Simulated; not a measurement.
# Mg2Sb2Eu, a composed functional: a self-consistent calculation at fixed positions

Program: an electronic-structure code (development build), plane waves with its own PAW datasets. The cell is strained, with displaced atoms. It was generated, and needn't be a real material.

## Input

Lengths are in Å, energies in eV and positions fractional. Keys for the starting density, mixing and convergence are left out.

```yaml
crystal:
  lattice:
    - [4.677079, 0.01059, -0.012086]
    - [-2.329368, 4.026879, -0.000941]
    - [-0.019883, -0.013268, 7.680655]
  atoms:
    - { symbol: Mg, position: [0.316549, 0.61923, 0.58544] }
    - { symbol: Mg, position: [0.648335, 0.329556, 0.37023] }
    - { symbol: Sb, position: [0.695063, 0.345107, 0.756337] }
    - { symbol: Sb, position: [0.316866, 0.676248, 0.266324] }
    - { symbol: Eu, position: [0.019215, 0.992125, 0.005397], spin: 7.0 }
kpoints:
  mp_grid: { grid: [5, 5, 3], shift: [0, 0, 0] }
magnetization:
  spin_polarized: true
scf:
  occupations: { method: fermi_dirac }
hamiltonian:
  pseudopotentials: { kind: paw }
  xc: { exchange: pbesol, correlation: pbesol, exx: { coeff: 0.217 } }
basis:
  ecutwfc: 420
```

## Result

- Free energy: -25383.7281 eV per cell, -5076.7456 eV per atom (its zero depends on the PAW datasets)
- Energy extrapolated to zero smearing: -25383.7280 eV per cell
- Valence electrons: 67
- k-points at the start of the run: 38
- Spin: collinear
- Total spin moment of the cell: about 7.0 μB

Electrons near each atom are the smooth valence density's integral over a sphere (radii in Å: Mg 1.40, Sb 1.40, Eu 1.40). The spheres may overlap, only waves up to 11 Å⁻¹ are summed, and the values aren't ionic charges. The spin moments are the program's own, from other spheres that don't overlap.

| Atom | Electrons | Spin moment, μB |
|---|---|---|
| Mg 1 | 9.02 | -0.01 |
| Mg 2 | 8.94 | 0.00 |
| Sb 3 | 13.25 | -0.02 |
| Sb 4 | 13.41 | -0.01 |
| Eu 5 | 14.82 | 6.93 |

Long-wave Fourier components of the smooth valence density, as its integral over the cell times exp(-iG·r), in electrons:

| h k l | d, Å | Re | Im |
|---|---|---|---|
| 0 0 1 | 7.681 | 0.07 | -2.37 |
| 1 0 0 | 4.054 | -4.24 | -2.04 |
| 1 -1 0 | 4.038 | -7.54 | -2.14 |
| 0 1 0 | 4.032 | -8.73 | -0.17 |
| 0 0 2 | 3.840 | -6.25 | 3.18 |
| 1 0 -1 | 3.594 | 28.3 | -0.27 |
| 1 -1 -1 | 3.578 | 8.34 | -5.63 |
| 1 0 1 | 3.576 | 6.12 | 3.82 |
| 0 1 -1 | 3.575 | 8.59 | 1.16 |
| 1 -1 1 | 3.570 | 23.1 | -3.33 |
| 0 1 1 | 3.565 | 28.7 | -2.36 |
| 1 0 -2 | 2.797 | 24.3 | -1.51 |
| 1 -1 -2 | 2.787 | 7.23 | 5.34 |
| 0 1 -2 | 2.786 | 6.15 | 3.25 |

This state isn't known to be the ground state.
